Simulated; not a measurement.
# La4Pb2Zn10, a composed functional: a self-consistent calculation at fixed positions

Program: an electronic-structure code (development build), plane waves with its own PAW datasets. The cell is a crystal's, with a point defect. It was generated, and needn't be a real material.

## Input

Lengths are in Å, energies in eV and positions fractional. Keys for the starting density, mixing and convergence are left out.

```yaml
crystal:
  lattice:
    - [4.65756, -0.140439, -0.155646]
    - [2.588342, -8.498765, -0.63464]
    - [0.313413, -0.606651, -9.556651]
  atoms:
    - { symbol: La, position: [0.784434, 0.419356, 0.745897] }
    - { symbol: La, position: [0.20214, 0.587317, 0.247786] }
    - { symbol: La, position: [0.989854, 0.002199, 0.001017] }
    - { symbol: La, position: [0.00353, 0.001852, 0.504294] }
    - { symbol: Pb, position: [0.434423, 0.119667, 0.739315] }
    - { symbol: Zn, position: [0.548705, 0.887105, 0.245929] }
    - { symbol: Pb, position: [0.201648, 0.624805, 0.889281] }
    - { symbol: Zn, position: [0.821402, 0.365301, 0.396663] }
    - { symbol: Zn, position: [0.794064, 0.376829, 0.107366] }
    - { symbol: Zn, position: [0.196797, 0.621023, 0.604498] }
    - { symbol: Zn, position: [0.322439, 0.310202, 0.990257] }
    - { symbol: Zn, position: [0.658125, 0.686387, 0.491344] }
    - { symbol: Zn, position: [0.64202, 0.690031, 0.021872] }
    - { symbol: Zn, position: [0.343883, 0.311784, 0.516294] }
    - { symbol: Zn, position: [0.614891, 0.788802, 0.749392] }
    - { symbol: Zn, position: [0.404968, 0.201548, 0.245762] }
kpoints:
  mp_grid: { grid: [4, 2, 2], shift: [0.5, 0.5, 0.5] }
magnetization:
  spin_polarized: false
scf:
  occupations: { method: gaussian, width: 0.0148 }
  lower_state_search: "off"
hamiltonian:
  pseudopotentials: { kind: paw }
  xc: { exchange: r2scan, correlation: pbe }
basis:
  ecutwfc: 500
```

## Result

- Free energy: -82149.1352 eV per cell, -5134.3210 eV per atom (its zero depends on the PAW datasets)
- Energy extrapolated to zero smearing: -82149.1350 eV per cell
- Valence electrons: 192
- k-points at the start of the run: 8
- Spin: not polarised

Electrons near each atom are the smooth valence density's integral over a sphere (radii in Å: La 1.40, Pb 1.40, Zn 1.40). The spheres may overlap, only waves up to 11 Å⁻¹ are summed, and the values aren't ionic charges.

| Atom | Electrons |
|---|---|
| La 1 | 8.23 |
| La 2 | 8.17 |
| La 3 | 8.07 |
| La 4 | 8.08 |
| Pb 5 | 12.26 |
| Zn 6 | 11.11 |
| Pb 7 | 12.26 |
| Zn 8 | 11.23 |
| Zn 9 | 11.23 |
| Zn 10 | 11.31 |
| Zn 11 | 11.30 |
| Zn 12 | 11.26 |
| Zn 13 | 11.32 |
| Zn 14 | 11.35 |
| Zn 15 | 11.21 |
| Zn 16 | 11.12 |

Long-wave Fourier components of the smooth valence density, as its integral over the cell times exp(-iG·r), in electrons:

| h k l | d, Å | Re | Im |
|---|---|---|---|
| 0 0 1 | 9.483 | 0.19 | 2.56 |
| 0 1 0 | 8.367 | -23.4 | -0.73 |
| 0 1 1 | 6.708 | -13.7 | 0.50 |
| 0 1 -1 | 5.915 | 13.1 | 2.50 |
| 0 0 2 | 4.741 | 8.37 | -5.72 |
| 1 1 0 | 4.540 | -23.9 | -1.00 |
| 1 0 0 | 4.414 | -26.9 | -1.26 |
| 0 1 2 | 4.368 | -18.0 | -0.93 |
| 1 1 1 | 4.252 | -7.69 | -0.56 |
| 0 2 0 | 4.183 | -25.0 | -2.07 |
| 1 0 1 | 4.039 | 7.91 | 0.37 |
| 0 2 1 | 4.019 | 20.6 | 1.18 |
| 1 0 -1 | 3.965 | -10.1 | -1.09 |
| 1 1 -1 | 3.954 | 9.23 | -0.69 |

This state isn't known to be the ground state.
